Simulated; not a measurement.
# Co4C2, a composed functional: a self-consistent calculation at fixed positions

Program: an electronic-structure code (development build), plane waves with its own PAW datasets. The cell is a slab in vacuum. It was generated, and needn't be a real material.

## Input

Lengths are in Å, energies in eV and positions fractional. Keys for the starting density, mixing and convergence are left out.

```yaml
crystal:
  lattice:
    - [4.349964, 0.0, 0.0]
    - [1.995412, 3.788194, 0.0]
    - [0.0, 0.0, 12.879456]
  atoms:
    - { symbol: Co, position: [0.689884, 0.66015, 0.060434] }
    - { symbol: Co, position: [0.802084, 0.870152, 0.181807] }
    - { symbol: Co, position: [0.724005, 0.19481, 0.044111] }
    - { symbol: Co, position: [0.190531, 0.681478, 0.041054] }
    - { symbol: C, position: [0.178761, 0.173828, 0.149101] }
    - { symbol: C, position: [0.546626, 0.499902, 0.248906] }
kpoints:
  mp_grid: { grid: [5, 5, 1], shift: [0.0, 0.0, 0.0] }
magnetization:
  spin_polarized: false
scf:
  occupations: { method: fermi_dirac, width: 0.0163 }
  lower_state_search: "off"
hamiltonian:
  pseudopotentials: { kind: paw }
  xc: { exchange: { rpbe: 0.77, pbe: 0.23 }, correlation: pbe }
basis:
  ecutwfc: 420
```

## Result

- Free energy: -21007.0720 eV per cell, -3501.1787 eV per atom (its zero depends on the PAW datasets)
- Energy extrapolated to zero smearing: -21007.0654 eV per cell
- Valence electrons: 76
- k-points at the start of the run: 13
- Spin: not polarised

Electrons near each atom are the smooth valence density's integral over a sphere (radii in Å: Co 1.39, C 1.06). The spheres may overlap, only waves up to 11 Å⁻¹ are summed, and the values aren't ionic charges.

| Atom | Electrons |
|---|---|
| Co 1 | 17.81 |
| Co 2 | 16.90 |
| Co 3 | 17.39 |
| Co 4 | 16.99 |
| C 5 | 3.12 |
| C 6 | 2.97 |

Long-wave Fourier components of the smooth valence density, as its integral over the cell times exp(-iG·r), in electrons:

| h k l | d, Å | Re | Im |
|---|---|---|---|
| 0 0 1 | 12.880 | 56.8 | -37.1 |
| 0 0 2 | 6.440 | 23.7 | -42.2 |
| 0 0 3 | 4.293 | 9.34 | -28.0 |
| 1 0 0 | 3.849 | 0.72 | 25.2 |
| 0 1 0 | 3.788 | -0.42 | 18.9 |
| 1 1 0 | 3.695 | 7.85 | 14.6 |
| 1 0 1 | 3.688 | 16.3 | 15.4 |
| 1 0 -1 | 3.688 | -15.2 | 17.7 |
| 0 1 1 | 3.634 | 7.81 | 9.19 |
| 0 1 -1 | 3.634 | -14.2 | 17.1 |
| 1 1 1 | 3.551 | 18.1 | 11.2 |
| 1 1 -1 | 3.551 | 0.81 | 7.47 |
| 1 0 2 | 3.304 | 14.7 | -0.90 |
| 1 0 -2 | 3.304 | -18.4 | 3.23 |

This state isn't known to be the ground state.
